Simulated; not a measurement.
# Bi4La2Au2, r2SCAN: a self-consistent calculation at fixed positions

Program: an electronic-structure code (development build), plane waves with its own PAW datasets. The cell is a known structure type with other elements put in, then strained and with its atoms displaced. It was generated, and needn't be a real material.

## Input

Lengths are in Å, energies in eV and positions fractional. Keys for the starting density, mixing and convergence are left out.

```yaml
crystal:
  lattice:
    - [4.655738, -0.007551, -0.010191]
    - [-0.007551, 4.621739, 0.051521]
    - [-0.021833, 0.110375, 10.035858]
  atoms:
    - { symbol: Bi, position: [0.259556, 0.36823, 0.822128] }
    - { symbol: Bi, position: [0.750609, 0.751254, 0.157323] }
    - { symbol: La, position: [0.734056, 0.758495, 0.77497] }
    - { symbol: La, position: [0.302423, 0.265751, 0.227999] }
    - { symbol: Bi, position: [0.753089, 0.297144, 0.496044] }
    - { symbol: Bi, position: [0.289969, 0.747343, 0.496639] }
    - { symbol: Au, position: [0.763836, 0.316167, 0.970175] }
    - { symbol: Au, position: [0.274787, 0.77248, 0.006699] }
kpoints:
  mp_grid: { grid: [4, 4, 2], shift: [0.0, 0.0, 0.0] }
magnetization:
  spin_polarized: false
scf:
  occupations: { method: fermi_dirac }
  lower_state_search: "off"
hamiltonian:
  pseudopotentials: { kind: paw }
  xc: r2scan
basis:
  ecutwfc: 500
```

## Result

- Free energy: -88504.4346 eV per cell, -11063.0543 eV per atom (its zero depends on the PAW datasets)
- Energy extrapolated to zero smearing: -88504.3961 eV per cell
- Valence electrons: 120
- k-points at the start of the run: 20
- Spin: not polarised

Electrons near each atom are the smooth valence density's integral over a sphere (radii in Å: Bi 1.40, La 1.40, Au 1.40). The spheres may overlap, only waves up to 11 Å⁻¹ are summed, and the values aren't ionic charges.

| Atom | Electrons |
|---|---|
| Bi 1 | 13.13 |
| Bi 2 | 13.06 |
| La 3 | 8.32 |
| La 4 | 8.20 |
| Bi 5 | 12.89 |
| Bi 6 | 12.89 |
| Au 7 | 18.06 |
| Au 8 | 18.07 |

Long-wave Fourier components of the smooth valence density, as its integral over the cell times exp(-iG·r), in electrons:

| h k l | d, Å | Re | Im |
|---|---|---|---|
| 0 0 1 | 10.034 | 24.6 | 2.85 |
| 0 0 2 | 5.017 | 28.0 | 4.30 |
| 1 0 0 | 4.656 | -7.22 | 0.88 |
| 0 1 0 | 4.621 | -15.3 | 4.65 |
| 0 1 1 | 4.233 | 3.01 | -3.30 |
| 1 0 -1 | 4.230 | -2.28 | -0.26 |
| 1 0 1 | 4.216 | 3.81 | 2.07 |
| 0 1 -1 | 4.162 | -10.3 | 10.1 |
| 0 1 2 | 3.437 | 14.3 | -4.23 |
| 1 0 -2 | 3.420 | -7.30 | 0.97 |
| 1 0 2 | 3.405 | 5.89 | 1.61 |
| 0 1 -2 | 3.362 | -17.7 | 9.47 |
| 0 0 3 | 3.345 | -15.4 | 0.73 |
| 1 -1 0 | 3.285 | -17.1 | 1.16 |

This state isn't known to be the ground state.
